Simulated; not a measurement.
# Tl6In2, revPBE: a self-consistent calculation at fixed positions

Program: an electronic-structure code (development build), plane waves with its own PAW datasets. The cell is a known structure type with other elements put in, at an estimated volume, with no exact symmetry. It was generated, and needn't be a real material.

## Input

Lengths are in Å, energies in eV and positions fractional. Keys for the starting density, mixing and convergence are left out.

```yaml
crystal:
  lattice:
    - [6.87571153, -0.10630544, 0.05767217]
    - [-0.08514746, 5.28542656, -0.07071397]
    - [0.0500989, -0.07669197, 5.74121895]
  atoms:
    - { symbol: Tl, position: [0.00201, 0.237661, 0.684094] }
    - { symbol: Tl, position: [0.501836, 0.271801, 0.669665] }
    - { symbol: Tl, position: [0.500574, 0.755452, 0.344423] }
    - { symbol: Tl, position: [0.990848, 0.767607, 0.344155] }
    - { symbol: Tl, position: [0.243715, 0.731842, 0.818583] }
    - { symbol: Tl, position: [0.754404, 0.282156, 0.156238] }
    - { symbol: In, position: [0.241368, 0.241528, 0.171558] }
    - { symbol: In, position: [0.761973, 0.754206, 0.846713] }
kpoints:
  mp_grid: { grid: [3, 4, 3], shift: [0.0, 0.0, 0.0] }
magnetization:
  spin_polarized: false
scf:
  occupations: { method: tetrahedron }
  lower_state_search: "off"
hamiltonian:
  pseudopotentials: { kind: paw }
  xc: revpbe
basis:
  ecutwfc: 420
```

## Result

- Free energy: -79934.8516 eV per cell, -9991.8564 eV per atom (its zero depends on the PAW datasets)
- Valence electrons: 104
- k-points at the start of the run: 19
- Spin: not polarised

Electrons near each atom are the smooth valence density's integral over a sphere (radii in Å: Tl 1.40, In 1.40). The spheres may overlap, only waves up to 11 Å⁻¹ are summed, and the values aren't ionic charges.

| Atom | Electrons |
|---|---|
| Tl 1 | 11.33 |
| Tl 2 | 11.30 |
| Tl 3 | 11.30 |
| Tl 4 | 11.32 |
| Tl 5 | 11.31 |
| Tl 6 | 11.32 |
| In 7 | 11.38 |
| In 8 | 11.40 |

Long-wave Fourier components of the smooth valence density, as its integral over the cell times exp(-iG·r), in electrons:

| h k l | d, Å | Re | Im |
|---|---|---|---|
| 1 0 0 | 6.872 | 2.22 | 0.67 |
| 0 0 1 | 5.739 | 0.39 | 1.56 |
| 0 1 0 | 5.282 | -1.52 | 0.21 |
| 1 0 1 | 4.441 | 2.04 | 2.57 |
| 1 0 -1 | 4.370 | 1.48 | 1.27 |
| 1 -1 0 | 4.253 | 4.16 | -1.21 |
| 1 1 0 | 4.126 | 1.04 | -0.82 |
| 0 1 -1 | 3.939 | -0.87 | -1.11 |
| 0 1 1 | 3.837 | -2.02 | -3.37 |
| 1 -1 1 | 3.469 | -1.82 | -0.78 |
| 2 0 0 | 3.436 | -0.91 | 0.63 |
| 1 1 -1 | 3.367 | 1.61 | -3.55 |
| 1 -1 -1 | 3.367 | 1.40 | 0.38 |
| 1 1 1 | 3.333 | -5.64 | 1.51 |

This state isn't known to be the ground state.
